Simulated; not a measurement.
# YSi2Pt2, r2SCAN: a self-consistent calculation at fixed positions

Program: an electronic-structure code (development build), plane waves with its own PAW datasets. The cell is a known structure type with other elements put in, at an estimated volume. It was generated, and needn't be a real material.

## Input

Lengths are in Å, energies in eV and positions fractional. Keys for the starting density, mixing and convergence are left out.

```yaml
crystal:
  lattice:
    - [0.0, 4.140211, 0.0]
    - [4.140211, 0.0, 0.0]
    - [2.070105, 2.070105, -5.09438]
  atoms:
    - { symbol: "Y", position: [0.0, 0.0, 0.0] }
    - { symbol: Si, position: [0.375, 0.375, 0.25] }
    - { symbol: Si, position: [0.625, 0.625, 0.75] }
    - { symbol: Pt, position: [0.75, 0.25, 0.5] }
    - { symbol: Pt, position: [0.25, 0.75, 0.5] }
kpoints:
  mp_grid: { grid: [5, 5, 4], shift: [0.0, 0.0, 0.5] }
magnetization:
  spin_polarized: false
scf:
  occupations: { method: methfessel_paxton, width: 0.2923 }
  lower_state_search: "off"
hamiltonian:
  pseudopotentials: { kind: paw }
  xc: r2scan
basis:
  ecutwfc: 500
```

## Result

- Free energy: -30216.7508 eV per cell, -6043.3502 eV per atom (its zero depends on the PAW datasets)
- Energy extrapolated to zero smearing: -30216.7526 eV per cell
- Valence electrons: 55
- k-points at the start of the run: 30
- Spin: not polarised

Electrons near each atom are the smooth valence density's integral over a sphere (radii in Å: Y 1.40, Si 1.40, Pt 1.40). The spheres may overlap, only waves up to 11 Å⁻¹ are summed, and the values aren't ionic charges.

| Atom | Electrons |
|---|---|
| Y 1 | 8.77 |
| Si 2 | 3.81 |
| Si 3 | 3.81 |
| Pt 4 | 17.31 |
| Pt 5 | 17.31 |

Long-wave Fourier components of the smooth valence density, as the integral over the cell of the density times exp(-iG·r), in electrons:

| h k l | d, Å | Re | Im |
|---|---|---|---|
| 0 0 1 | 5.094 | -21.8 | 0.00 |
| 0 1 0 | 3.836 | 4.03 | 0.00 |
| 1 0 0 | 3.836 | 4.03 | 0.00 |
| 0 1 1 | 3.836 | 4.04 | 0.00 |
| 1 0 1 | 3.836 | 4.04 | 0.00 |
| 1 1 1 | 2.928 | -14.4 | 0.00 |
| 1 -1 0 | 2.928 | -14.4 | 0.00 |
| 0 1 2 | 2.626 | 5.30 | 0.00 |
| 0 1 -1 | 2.626 | 5.30 | 0.00 |
| 1 0 2 | 2.626 | 5.30 | 0.00 |
| 1 0 -1 | 2.626 | 5.30 | 0.00 |
| 0 0 2 | 2.547 | 21.2 | 0.00 |
| 1 1 2 | 2.538 | 22.4 | 0.00 |
| 1 1 0 | 2.538 | 22.4 | 0.00 |

This state isn't known to be the ground state.
